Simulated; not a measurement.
# Cs4Te4Re2, r2SCAN: a self-consistent calculation at fixed positions

Program: an electronic-structure code (development build), plane waves with its own PAW datasets. The cell is a known structure type with other elements put in, then strained and with its atoms displaced. It was generated, and needn't be a real material.

## Input

Lengths are in Å, energies in eV and positions fractional. Keys for the starting density, mixing and convergence are left out.

```yaml
crystal:
  lattice:
    - [0.008266, 0.038421, 7.022359]
    - [7.904954, -0.009879, 0.00922]
    - [3.938916, 7.488898, -3.465672]
  atoms:
    - { symbol: Cs, position: [0.142901, 0.202341, 0.281284] }
    - { symbol: Cs, position: [0.871828, 0.834618, 0.715063] }
    - { symbol: Cs, position: [0.371213, 0.462454, 0.735865] }
    - { symbol: Cs, position: [0.667203, 0.50074, 0.317543] }
    - { symbol: Te, position: [0.901066, 0.295559, 0.776704] }
    - { symbol: Te, position: [0.098861, 0.74887, 0.189578] }
    - { symbol: Te, position: [0.60119, 0.076403, 0.223687] }
    - { symbol: Te, position: [0.392818, 0.919794, 0.784052] }
    - { symbol: Re, position: [0.239768, 0.993713, 0.013745] }
    - { symbol: Re, position: [0.730963, 0.992221, 0.977992] }
kpoints:
  mp_grid: { grid: [3, 3, 3], shift: [0.5, 0.0, 0.5] }
magnetization:
  spin_polarized: false
scf:
  occupations: { method: fermi_dirac }
  lower_state_search: "off"
hamiltonian:
  pseudopotentials: { kind: paw }
  xc: r2scan
basis:
  ecutwfc: 500
```

## Result

- Free energy: -72485.9955 eV per cell, -7248.5995 eV per atom (its zero depends on the PAW datasets)
- Energy extrapolated to zero smearing: -72485.8647 eV per cell
- Valence electrons: 130
- k-points at the start of the run: 14
- Spin: not polarised

Electrons near each atom are the smooth valence density's integral over a sphere (radii in Å: Cs 1.40, Te 1.40, Re 1.40). The spheres may overlap, only waves up to 11 Å⁻¹ are summed, and the values aren't ionic charges.

| Atom | Electrons |
|---|---|
| Cs 1 | 6.69 |
| Cs 2 | 6.71 |
| Cs 3 | 6.70 |
| Cs 4 | 6.70 |
| Te 5 | 14.16 |
| Te 6 | 14.34 |
| Te 7 | 14.12 |
| Te 8 | 14.19 |
| Re 9 | 13.52 |
| Re 10 | 13.39 |

Long-wave Fourier components of the smooth valence density, as its integral over the cell times exp(-iG·r), in electrons:

| h k l | d, Å | Re | Im |
|---|---|---|---|
| 0 0 1 | 7.513 | 33.7 | 2.05 |
| 0 1 0 | 7.003 | 39.7 | -0.24 |
| 0 1 1 | 6.989 | 35.5 | 2.21 |
| 1 0 0 | 6.388 | 0.66 | 0.20 |
| 1 0 -1 | 6.335 | 2.66 | -4.03 |
| 1 1 0 | 5.256 | 1.24 | -1.34 |
| 1 -1 -1 | 5.244 | 6.82 | -0.54 |
| 1 1 1 | 4.320 | 22.8 | 1.75 |
| 1 -1 0 | 4.320 | -24.7 | -3.48 |
| 1 1 -1 | 4.294 | -22.1 | 2.61 |
| 1 -1 -2 | 4.280 | 31.3 | -1.85 |
| 0 1 -1 | 4.236 | 22.8 | 6.17 |
| 0 1 2 | 4.226 | 20.2 | 2.31 |
| 1 0 1 | 4.099 | -0.22 | -3.44 |

This state isn't known to be the ground state.
